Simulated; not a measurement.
# Re2Mn2O8H, a composed functional: a self-consistent calculation at fixed positions

Program: an electronic-structure code (development build), plane waves with its own PAW datasets. The cell is a crystal's, with a point defect. It was generated, and needn't be a real material.

## Input

Lengths are in Å, energies in eV and positions fractional. Keys for the starting density, mixing and convergence are left out.

```yaml
crystal:
  lattice:
    - [4.955192, -0.039712, -0.124824]
    - [-0.046572, 5.696302, -0.019222]
    - [-0.384509, -0.015295, 4.95184]
  atoms:
    - { symbol: Re, position: [0.990388, 0.174913, 0.264568] }
    - { symbol: Re, position: [0.022074, 0.838209, 0.770332] }
    - { symbol: Mn, position: [0.487306, 0.665589, 0.235309] }
    - { symbol: Mn, position: [0.514054, 0.314169, 0.749758] }
    - { symbol: O, position: [0.211978, 0.105995, 0.911201] }
    - { symbol: O, position: [0.774657, 0.098685, 0.546319] }
    - { symbol: O, position: [0.822568, 0.907759, 0.07799] }
    - { symbol: O, position: [0.195426, 0.876615, 0.401174] }
    - { symbol: O, position: [0.234252, 0.367083, 0.368191] }
    - { symbol: O, position: [0.732411, 0.34483, 0.105817] }
    - { symbol: O, position: [0.771557, 0.622798, 0.618499] }
    - { symbol: O, position: [0.256634, 0.634385, 0.886502] }
    - { symbol: H, position: [0.979712, 0.315859, 0.72326] }
kpoints:
  mp_grid: { grid: [4, 3, 4], shift: [0.5, 0.0, 0.5] }
magnetization:
  spin_polarized: false
scf:
  occupations: { method: fermi_dirac }
  lower_state_search: "off"
hamiltonian:
  pseudopotentials: { kind: paw }
  xc: { exchange: { slater: 0.74, rpw86: 0.26 }, correlation: vwn5 }
basis:
  ecutwfc: 420
```

## Result

- Free energy: -33677.8255 eV per cell, -2590.6020 eV per atom (its zero depends on the PAW datasets)
- Energy extrapolated to zero smearing: -33677.5677 eV per cell
- Valence electrons: 109
- k-points at the start of the run: 24
- Spin: not polarised

Electrons near each atom are the smooth valence density's integral over a sphere (radii in Å: Re 1.40, Mn 1.40, O 0.95, H 0.66). The spheres may overlap, only waves up to 11 Å⁻¹ are summed, and the values aren't ionic charges.

| Atom | Electrons |
|---|---|
| Re 1 | 15.48 |
| Re 2 | 14.97 |
| Mn 3 | 14.24 |
| Mn 4 | 14.36 |
| O 5 | 5.73 |
| O 6 | 5.71 |
| O 7 | 5.78 |
| O 8 | 5.65 |
| O 9 | 5.88 |
| O 10 | 5.80 |
| O 11 | 5.66 |
| O 12 | 5.82 |
| H 13 | 0.45 |

Long-wave Fourier components of the smooth valence density, as its integral over the cell times exp(-iG·r), in electrons:

| h k l | d, Å | Re | Im |
|---|---|---|---|
| 0 1 0 | 5.696 | 2.78 | -2.34 |
| 0 0 1 | 4.941 | 1.90 | -0.62 |
| 1 0 0 | 4.930 | 4.91 | -0.86 |
| 1 -1 0 | 3.759 | 18.8 | -0.83 |
| 0 1 -1 | 3.746 | 0.08 | 1.59 |
| 0 1 1 | 3.718 | 0.28 | 2.55 |
| 1 1 0 | 3.697 | 28.4 | 1.64 |
| 1 0 -1 | 3.684 | -1.08 | -1.06 |
| 1 0 1 | 3.324 | -1.70 | -1.80 |
| 1 -1 -1 | 3.103 | -32.8 | 0.17 |
| 1 1 -1 | 3.083 | 31.0 | 2.77 |
| 1 -1 1 | 2.891 | 33.7 | -2.45 |
| 1 1 1 | 2.850 | -22.9 | -1.71 |
| 0 2 0 | 2.848 | -18.3 | -0.76 |

This state isn't known to be the ground state.
